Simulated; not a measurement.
# Mn3O8Cd2, RPBE: a self-consistent calculation at fixed positions

Program: an electronic-structure code (development build), plane waves with its own PAW datasets. The cell is a slab in vacuum. It was generated, and needn't be a real material.

## Input

Lengths are in Å, energies in eV and positions fractional. Keys for the starting density, mixing and convergence are left out.

```yaml
crystal:
  lattice:
    - [4.962185, 0.0, 0.0]
    - [1.90838, -5.821347, 0.0]
    - [0.0, 0.0, 14.079406]
  atoms:
    - { symbol: Mn, position: [0.097029, 0.650586, 0.254824] }
    - { symbol: Mn, position: [0.049193, 0.887227, 0.098566] }
    - { symbol: O, position: [0.20658, 0.897659, 0.211542] }
    - { symbol: O, position: [0.963086, 0.634754, 0.150908] }
    - { symbol: Mn, position: [0.599051, 0.749911, 0.1846] }
    - { symbol: O, position: [0.764262, 0.792756, 0.287807] }
    - { symbol: O, position: [0.525593, 0.520863, 0.236791] }
    - { symbol: O, position: [0.417059, 0.735489, 0.062909] }
    - { symbol: O, position: [0.670687, 0.020342, 0.130069] }
    - { symbol: Cd, position: [0.389597, 0.32971, 0.08088] }
    - { symbol: Cd, position: [0.796582, 0.19031, 0.295669] }
    - { symbol: O, position: [0.078136, 0.143371, 0.037659] }
    - { symbol: O, position: [0.095485, 0.364179, 0.316207] }
kpoints:
  mp_grid: { grid: [4, 3, 1], shift: [0.5, 0.5, 0.0] }
magnetization:
  spin_polarized: false
scf:
  occupations: { method: fermi_dirac }
  lower_state_search: "off"
hamiltonian:
  pseudopotentials: { kind: paw }
  xc: rpbe
basis:
  ecutwfc: 420
```

## Result

- Free energy: -32780.8058 eV per cell, -2521.6004 eV per atom (its zero depends on the PAW datasets)
- Energy extrapolated to zero smearing: -32780.5419 eV per cell
- Valence electrons: 133
- k-points at the start of the run: 6
- Spin: not polarised

Electrons near each atom are the smooth valence density's integral over a sphere (radii in Å: Mn 1.40, O 0.95, Cd 1.40). The spheres may overlap, only waves up to 11 Å⁻¹ are summed, and the values aren't ionic charges.

| Atom | Electrons |
|---|---|
| Mn 1 | 16.88 |
| Mn 2 | 16.24 |
| O 3 | 5.78 |
| O 4 | 5.96 |
| Mn 5 | 16.94 |
| O 6 | 5.82 |
| O 7 | 5.73 |
| O 8 | 5.61 |
| O 9 | 5.71 |
| Cd 10 | 18.57 |
| Cd 11 | 18.59 |
| O 12 | 5.52 |
| O 13 | 5.53 |

Long-wave Fourier components of the smooth valence density, as its integral over the cell times exp(-iG·r), in electrons:

| h k l | d, Å | Re | Im |
|---|---|---|---|
| 0 0 1 | 14.079 | 45.8 | -100 |
| 0 0 2 | 7.040 | -37.0 | -42.4 |
| 0 1 0 | 5.821 | 1.82 | 10.6 |
| 0 1 1 | 5.380 | 19.3 | 8.49 |
| 0 1 -1 | 5.380 | -8.08 | 5.80 |
| 1 0 0 | 4.715 | 7.81 | 0.28 |
| 0 0 3 | 4.693 | -0.27 | 0.41 |
| 0 1 2 | 4.486 | 26.3 | -22.6 |
| 0 1 -2 | 4.486 | -12.2 | -11.4 |
| 1 0 1 | 4.471 | 0.79 | -24.0 |
| 1 0 -1 | 4.471 | -15.8 | -7.20 |
| 1 1 0 | 4.394 | 13.7 | 18.1 |
| 1 1 1 | 4.195 | 17.5 | -1.59 |
| 1 1 -1 | 4.195 | -9.95 | 17.6 |

This state isn't known to be the ground state.
